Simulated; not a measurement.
# Pr5Zn2B6, LDA: a self-consistent calculation at fixed positions

Program: an electronic-structure code (development build), plane waves with its own PAW datasets. The cell is a known structure type with other elements put in, at an estimated volume. It was generated, and needn't be a real material.

## Input

Lengths are in Å, energies in eV and positions fractional. Keys for the starting density, mixing and convergence are left out.

```yaml
crystal:
  lattice:
    - [2.79184248, 4.83561242, 0.0]
    - [-2.79184248, 4.83561242, 0.0]
    - [0.0, -3.22374094, 8.43060616]
  atoms:
    - { symbol: Pr, position: [0.4161, 0.4161, 0.2483] }
    - { symbol: Pr, position: [0.5839, 0.5839, 0.7517] }
    - { symbol: Pr, position: [0.0, 0.0, 0.0] }
    - { symbol: Pr, position: [0.2511, 0.2511, 0.7533] }
    - { symbol: Pr, position: [0.7489, 0.7489, 0.2467] }
    - { symbol: Zn, position: [0.1207, 0.1207, 0.3621] }
    - { symbol: Zn, position: [0.8793, 0.8793, 0.6379] }
    - { symbol: B, position: [0.833, 0.167, 0.5] }
    - { symbol: B, position: [0.5, 0.833, 0.5] }
    - { symbol: B, position: [0.167, 0.5, 0.5] }
    - { symbol: B, position: [0.167, 0.833, 0.5] }
    - { symbol: B, position: [0.5, 0.167, 0.5] }
    - { symbol: B, position: [0.833, 0.5, 0.5] }
kpoints:
  mp_grid: { grid: [4, 4, 2], shift: [0.5, 0.5, 0.5] }
magnetization:
  spin_polarized: false
scf:
  occupations: { method: fermi_dirac, width: 0.0143 }
  lower_state_search: "off"
hamiltonian:
  pseudopotentials: { kind: paw }
  xc: lda
basis:
  ecutwfc: 420
```

## Result

- Free energy: -41150.2701 eV per cell, -3165.4054 eV per atom (its zero depends on the PAW datasets)
- Energy extrapolated to zero smearing: -41150.2374 eV per cell
- Valence electrons: 107
- k-points at the start of the run: 10
- Spin: not polarised

Electrons near each atom are the smooth valence density's integral over a sphere (radii in Å: Pr 1.40, Zn 1.40, B 1.15). The spheres may overlap, only waves up to 11 Å⁻¹ are summed, and the values aren't ionic charges.

| Atom | Electrons |
|---|---|
| Pr 1 | 10.55 |
| Pr 2 | 10.55 |
| Pr 3 | 10.41 |
| Pr 4 | 10.56 |
| Pr 5 | 10.56 |
| Zn 6 | 11.86 |
| Zn 7 | 11.86 |
| B 8 | 3.06 |
| B 9 | 3.06 |
| B 10 | 3.06 |
| B 11 | 3.06 |
| B 12 | 3.06 |
| B 13 | 3.06 |

Long-wave Fourier components of the smooth valence density, as its integral over the cell times exp(-iG·r), in electrons:

| h k l | d, Å | Re | Im |
|---|---|---|---|
| 0 0 1 | 8.431 | -19.0 | 0.00 |
| 0 1 0 | 4.750 | 8.12 | 0.00 |
| 1 0 0 | 4.750 | 8.12 | 0.00 |
| 1 1 -1 | 4.750 | 8.12 | 0.00 |
| 0 1 -1 | 4.517 | 1.02 | 0.00 |
| 1 0 -1 | 4.517 | 1.02 | 0.00 |
| 1 1 0 | 4.517 | 1.02 | 0.00 |
| 0 0 2 | 4.215 | -15.6 | 0.00 |
| 0 1 1 | 3.841 | -3.99 | 0.00 |
| 1 0 1 | 3.841 | -3.99 | 0.00 |
| 1 1 -2 | 3.841 | -3.99 | 0.00 |
| 1 1 1 | 3.495 | 3.65 | 0.00 |
| 0 1 -2 | 3.495 | 3.65 | 0.00 |
| 1 0 -2 | 3.495 | 3.65 | 0.00 |

This state isn't known to be the ground state.
